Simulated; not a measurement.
# O6Co4Ag4, PBE: a self-consistent calculation at fixed positions

Program: an electronic-structure code (development build), plane waves with its own PAW datasets. The cell is a known structure type with other elements put in, at an estimated volume. It was generated, and needn't be a real material.

## Input

Lengths are in Å, energies in eV and positions fractional. Keys for the starting density, mixing and convergence are left out.

```yaml
crystal:
  lattice:
    - [0.0, 5.89003213, 0.0]
    - [5.89003213, 0.0, 0.0]
    - [2.94501556, 2.94501556, -5.3499441]
  atoms:
    - { symbol: O, position: [0.3869, 0.1369, 0.7262] }
    - { symbol: O, position: [0.1369, 0.3869, 0.2262] }
    - { symbol: O, position: [0.6131, 0.8631, 0.2738] }
    - { symbol: O, position: [0.8631, 0.6131, 0.7738] }
    - { symbol: O, position: [0.625, 0.375, 0.25] }
    - { symbol: O, position: [0.375, 0.625, 0.75] }
    - { symbol: Co, position: [0.5, 0.5, 0.0] }
    - { symbol: Co, position: [0.5, 0.0, 0.5] }
    - { symbol: Co, position: [0.0, 0.5, 0.0] }
    - { symbol: Co, position: [0.5, 0.5, 0.5] }
    - { symbol: Ag, position: [0.0, 0.0, 0.0] }
    - { symbol: Ag, position: [0.0, 0.5, 0.5] }
    - { symbol: Ag, position: [0.5, 0.0, 0.0] }
    - { symbol: Ag, position: [0.0, 0.0, 0.5] }
kpoints:
  mp_grid: { grid: [4, 4, 4], shift: [0.0, 0.0, 0.0] }
magnetization:
  spin_polarized: true
scf:
  occupations: { method: fermi_dirac }
hamiltonian:
  pseudopotentials: { kind: paw }
  xc: pbe
basis:
  ecutwfc: 420
```

## Result

- Free energy: -54262.5407 eV per cell, -3875.8958 eV per atom (its zero depends on the PAW datasets)
- Energy extrapolated to zero smearing: -54262.3304 eV per cell
- Valence electrons: 180
- k-points at the start of the run: 36 (the crystal's symmetry wasn't imposed)
- Spin: collinear
- Total spin moment of the cell: about 0.0 μB

Electrons near each atom are the smooth valence density's integral over a sphere (radii in Å: O 0.95, Co 1.39, Ag 1.40). The spheres may overlap, only waves up to 11 Å⁻¹ are summed, and the values aren't ionic charges. The spin moments are the program's own, from other spheres that don't overlap.

| Atom | Electrons | Spin moment, μB |
|---|---|---|
| O 1 | 5.68 | 0.04 |
| O 2 | 5.68 | -0.04 |
| O 3 | 5.68 | 0.04 |
| O 4 | 5.68 | -0.04 |
| O 5 | 5.62 | 0.00 |
| O 6 | 5.62 | 0.00 |
| Co 7 | 17.02 | -0.99 |
| Co 8 | 17.02 | 0.99 |
| Co 9 | 17.02 | -0.99 |
| Co 10 | 17.02 | 0.99 |
| Ag 11 | 18.11 | 0.00 |
| Ag 12 | 18.11 | 0.00 |
| Ag 13 | 18.11 | 0.00 |
| Ag 14 | 18.11 | 0.00 |

Long-wave Fourier components of the smooth valence density, as its integral over the cell times exp(-iG·r), in electrons:

| h k l | d, Å | Re | Im |
|---|---|---|---|
| 0 1 0 | 5.160 | -6.41 | 0.00 |
| 1 0 0 | 5.160 | -6.41 | 0.00 |
| 0 1 1 | 5.160 | -6.41 | 0.00 |
| 1 0 1 | 5.160 | 6.41 | 0.00 |
| 1 1 0 | 3.286 | -8.98 | 0.00 |
| 1 -1 1 | 3.286 | 8.98 | 0.00 |
| 1 -1 -1 | 3.286 | -8.98 | 0.00 |
| 1 1 2 | 3.286 | 8.98 | 0.00 |
| 0 1 -1 | 3.051 | 3.75 | 0.00 |
| 1 0 -1 | 3.051 | -3.75 | 0.00 |
| 0 1 2 | 3.051 | 3.75 | 0.00 |
| 1 0 2 | 3.051 | 3.75 | 0.00 |
| 0 2 1 | 2.945 | 25.8 | 0.00 |
| 2 0 1 | 2.945 | -25.8 | 0.00 |

This state isn't known to be the ground state.
